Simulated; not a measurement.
# Hf2NaAlF6, r2SCAN: a self-consistent calculation at fixed positions

Program: an electronic-structure code (development build), plane waves with its own PAW datasets. The cell is a known structure type with other elements put in, at an estimated volume. It was generated, and needn't be a real material.

## Input

Lengths are in Å, energies in eV and positions fractional. Keys for the starting density, mixing and convergence are left out.

```yaml
crystal:
  lattice:
    - [0.0, 3.752448, 3.752448]
    - [3.752448, 0.0, 3.752448]
    - [3.752448, 3.752448, 0.0]
  atoms:
    - { symbol: Hf, position: [0.25, 0.25, 0.25] }
    - { symbol: Hf, position: [0.75, 0.75, 0.75] }
    - { symbol: Na, position: [0.5, 0.5, 0.5] }
    - { symbol: Al, position: [0.0, 0.0, 0.0] }
    - { symbol: F, position: [0.7775, 0.2225, 0.2225] }
    - { symbol: F, position: [0.2225, 0.7775, 0.2225] }
    - { symbol: F, position: [0.2225, 0.7775, 0.7775] }
    - { symbol: F, position: [0.7775, 0.2225, 0.7775] }
    - { symbol: F, position: [0.2225, 0.2225, 0.7775] }
    - { symbol: F, position: [0.7775, 0.7775, 0.2225] }
kpoints:
  mp_grid: { grid: [4, 4, 4], shift: [0.0, 0.0, 0.0] }
magnetization:
  spin_polarized: false
scf:
  occupations: { method: gaussian, width: 0.0929 }
  lower_state_search: "off"
hamiltonian:
  pseudopotentials: { kind: paw }
  xc: r2scan
basis:
  ecutwfc: 500
```

## Result

- Free energy: -38352.3508 eV per cell, -3835.2351 eV per atom (its zero depends on the PAW datasets)
- Energy extrapolated to zero smearing: -38352.3423 eV per cell
- Valence electrons: 106
- k-points at the start of the run: 8
- Spin: not polarised

Electrons near each atom are the smooth valence density's integral over a sphere (radii in Å: Hf 1.40, Na 1.40, Al 1.40, F 0.96). The spheres may overlap, only waves up to 11 Å⁻¹ are summed, and the values aren't ionic charges.

| Atom | Electrons |
|---|---|
| Hf 1 | 23.90 |
| Hf 2 | 23.90 |
| Na 3 | 9.08 |
| Al 4 | 7.96 |
| F 5 | 6.88 |
| F 6 | 6.88 |
| F 7 | 6.88 |
| F 8 | 6.88 |
| F 9 | 6.88 |
| F 10 | 6.88 |

Long-wave Fourier components of the smooth valence density, as its integral over the cell times exp(-iG·r), in electrons:

| h k l | d, Å | Re | Im |
|---|---|---|---|
| 0 0 1 | 4.333 | 0.13 | 0.00 |
| 0 1 0 | 4.333 | 0.13 | 0.00 |
| 1 0 0 | 4.333 | 0.13 | 0.00 |
| 1 1 1 | 4.333 | 0.13 | 0.00 |
| 0 1 1 | 3.752 | -18.7 | 0.00 |
| 1 0 1 | 3.752 | -18.7 | 0.00 |
| 1 1 0 | 3.752 | -18.7 | 0.00 |
| 0 1 -1 | 2.653 | 29.4 | 0.00 |
| 1 0 -1 | 2.653 | 29.4 | 0.00 |
| 1 1 2 | 2.653 | 29.4 | 0.00 |
| 1 2 1 | 2.653 | 29.4 | 0.00 |
| 1 -1 0 | 2.653 | 29.4 | 0.00 |
| 2 1 1 | 2.653 | 29.4 | 0.00 |
| 0 1 2 | 2.263 | -7.13 | 0.00 |

This state isn't known to be the ground state.
